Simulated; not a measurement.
# As6Mn6Rb6, a composed functional: a self-consistent calculation at fixed positions

Program: an electronic-structure code (development build), plane waves with its own PAW datasets. The cell is a slab in vacuum. It was generated, and needn't be a real material.

## Input

Lengths are in Å, energies in eV and positions fractional. Keys for the starting density, mixing and convergence are left out.

```yaml
crystal:
  lattice:
    - [4.486932, 0.0, 0.0]
    - [0.256952, -4.509072, 0.0]
    - [0.0, 0.0, 40.27149498]
  atoms:
    - { symbol: As, position: [0.53745, 0.979263, 0.21106741] }
    - { symbol: As, position: [0.479936, 0.017507, 0.42221951] }
    - { symbol: As, position: [0.577456, 0.951478, 0.62567511] }
    - { symbol: As, position: [0.019037, 0.469161, 0.34295782] }
    - { symbol: As, position: [0.026393, 0.517992, 0.55056477] }
    - { symbol: As, position: [0.096372, 0.432178, 0.75063348] }
    - { symbol: Mn, position: [0.052574, 0.962566, 0.3808994] }
    - { symbol: Mn, position: [0.065109, 0.965123, 0.57606235] }
    - { symbol: Mn, position: [0.078675, 0.966341, 0.78893259] }
    - { symbol: Mn, position: [0.525549, 0.455183, 0.38055025] }
    - { symbol: Mn, position: [0.580887, 0.479367, 0.58663415] }
    - { symbol: Mn, position: [0.5815, 0.443259, 0.78791276] }
    - { symbol: Rb, position: [0.551939, 0.969016, 0.3114685] }
    - { symbol: Rb, position: [0.570377, 0.009265, 0.51812679] }
    - { symbol: Rb, position: [0.628681, 0.931583, 0.7182583] }
    - { symbol: Rb, position: [0.000395, 0.501839, 0.24946867] }
    - { symbol: Rb, position: [0.05647, 0.454868, 0.45413836] }
    - { symbol: Rb, position: [0.086084, 0.435642, 0.66355473] }
kpoints:
  mp_grid: { grid: [4, 4, 1], shift: [0.5, 0.0, 0.0] }
magnetization:
  spin_polarized: false
scf:
  occupations: { method: fermi_dirac }
  lower_state_search: "off"
hamiltonian:
  pseudopotentials: { kind: paw }
  xc: { exchange: r2scan, correlation: pbe }
efield:
  axis: 3
  dipole_correction: true
basis:
  ecutwfc: 500
```

## Result

- Free energy: -72254.3984 eV per cell, -4014.1332 eV per atom (its zero depends on the PAW datasets)
- Energy extrapolated to zero smearing: -72253.9833 eV per cell
- Valence electrons: 234
- k-points at the start of the run: 8
- Spin: not polarised

Electrons near each atom are the smooth valence density's integral over a sphere (radii in Å: As 1.40, Mn 1.40, Rb 1.40). The spheres may overlap, only waves up to 11 Å⁻¹ are summed, and the values aren't ionic charges.

| Atom | Electrons |
|---|---|
| As 1 | 13.62 |
| As 2 | 14.02 |
| As 3 | 13.92 |
| As 4 | 14.03 |
| As 5 | 14.25 |
| As 6 | 14.06 |
| Mn 7 | 14.01 |
| Mn 8 | 14.17 |
| Mn 9 | 13.85 |
| Mn 10 | 14.01 |
| Mn 11 | 14.05 |
| Mn 12 | 13.89 |
| Rb 13 | 7.50 |
| Rb 14 | 7.52 |
| Rb 15 | 7.51 |
| Rb 16 | 7.49 |
| Rb 17 | 7.51 |
| Rb 18 | 7.49 |

Long-wave Fourier components of the smooth valence density, as the integral over the cell of the density times exp(-iG·r), in electrons:

| h k l | d, Å | Re | Im |
|---|---|---|---|
| 0 0 1 | 40.272 | -111 | 17.2 |
| 0 0 2 | 20.136 | -33.7 | 11.2 |
| 0 0 3 | 13.424 | 10.2 | -12.7 |
| 0 0 4 | 10.068 | -8.31 | -35.5 |
| 0 0 5 | 8.054 | 79.9 | 48.2 |
| 0 0 6 | 6.712 | -49.6 | -14.3 |
| 0 0 7 | 5.753 | -26.2 | 0.76 |
| 0 0 8 | 5.034 | -0.91 | -3.77 |
| 0 1 0 | 4.509 | 1.24 | -4.04 |
| 0 1 1 | 4.481 | 3.19 | -10.9 |
| 0 1 -1 | 4.481 | -1.11 | 11.2 |
| 1 0 0 | 4.480 | 0.91 | -0.47 |
| 0 0 9 | 4.475 | 33.8 | -9.60 |
| 1 0 1 | 4.452 | -1.68 | 11.7 |

This state isn't known to be the ground state. Spin polarisation was switched off, and a magnetic state may lie much lower.
